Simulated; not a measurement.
# Rh2Ru2Er, a composed functional: a self-consistent calculation at fixed positions

Program: an electronic-structure code (development build), plane waves with its own PAW datasets. The cell is a known structure type with other elements put in, at an estimated volume. It was generated, and needn't be a real material.

## Input

Lengths are in Å, energies in eV and positions fractional. Keys for the starting density, mixing and convergence are left out.

```yaml
crystal:
  lattice:
    - [0.0, 3.91904893, 0.0]
    - [3.91904893, 0.0, 0.0]
    - [1.95952446, 1.95952446, -4.7761576]
  atoms:
    - { symbol: Rh, position: [0.378, 0.378, 0.244] }
    - { symbol: Rh, position: [0.622, 0.622, 0.756] }
    - { symbol: Ru, position: [0.75, 0.25, 0.5] }
    - { symbol: Ru, position: [0.25, 0.75, 0.5] }
    - { symbol: Er, position: [0.0, 0.0, 0.0] }
kpoints:
  mp_grid: { grid: [5, 5, 4], shift: [0.0, 0.0, 0.0] }
magnetization:
  spin_polarized: false
scf:
  occupations: { method: fermi_dirac }
  lower_state_search: standard
hamiltonian:
  pseudopotentials: { kind: paw }
  xc: { exchange: r2scan, correlation: pbe }
basis:
  ecutwfc: 500
```

## Result

- Free energy: -36701.5951 eV per cell, -7340.3190 eV per atom (its zero depends on the PAW datasets)
- Energy extrapolated to zero smearing: -36701.3699 eV per cell
- Valence electrons: 88
- k-points at the start of the run: 33
- Spin: not polarised

Electrons near each atom are the smooth valence density's integral over a sphere (radii in Å: Rh 1.40, Ru 1.40, Er 1.40). The spheres may overlap, only waves up to 11 Å⁻¹ are summed, and the values aren't ionic charges.

| Atom | Electrons |
|---|---|
| Rh 1 | 17.28 |
| Rh 2 | 17.28 |
| Ru 3 | 15.98 |
| Ru 4 | 15.98 |
| Er 5 | 20.15 |

Long-wave Fourier components of the smooth valence density, as its integral over the cell times exp(-iG·r), in electrons:

| h k l | d, Å | Re | Im |
|---|---|---|---|
| 0 0 1 | 4.776 | -6.63 | 0.00 |
| 0 1 0 | 3.626 | -1.45 | 0.00 |
| 0 1 1 | 3.626 | -1.46 | 0.00 |
| 1 0 0 | 3.626 | -1.45 | 0.00 |
| 1 0 1 | 3.626 | -1.46 | 0.00 |
| 1 -1 0 | 2.771 | 15.7 | 0.00 |
| 1 1 1 | 2.771 | 15.7 | 0.00 |
| 0 1 2 | 2.471 | 24.4 | 0.00 |
| 0 1 -1 | 2.471 | 24.4 | 0.00 |
| 1 0 2 | 2.471 | 24.4 | 0.00 |
| 1 0 -1 | 2.471 | 24.4 | 0.00 |
| 1 1 0 | 2.397 | 28.0 | 0.00 |
| 1 -1 1 | 2.397 | 28.0 | 0.00 |
| 1 -1 -1 | 2.397 | 28.0 | 0.00 |

This state isn't known to be the ground state.
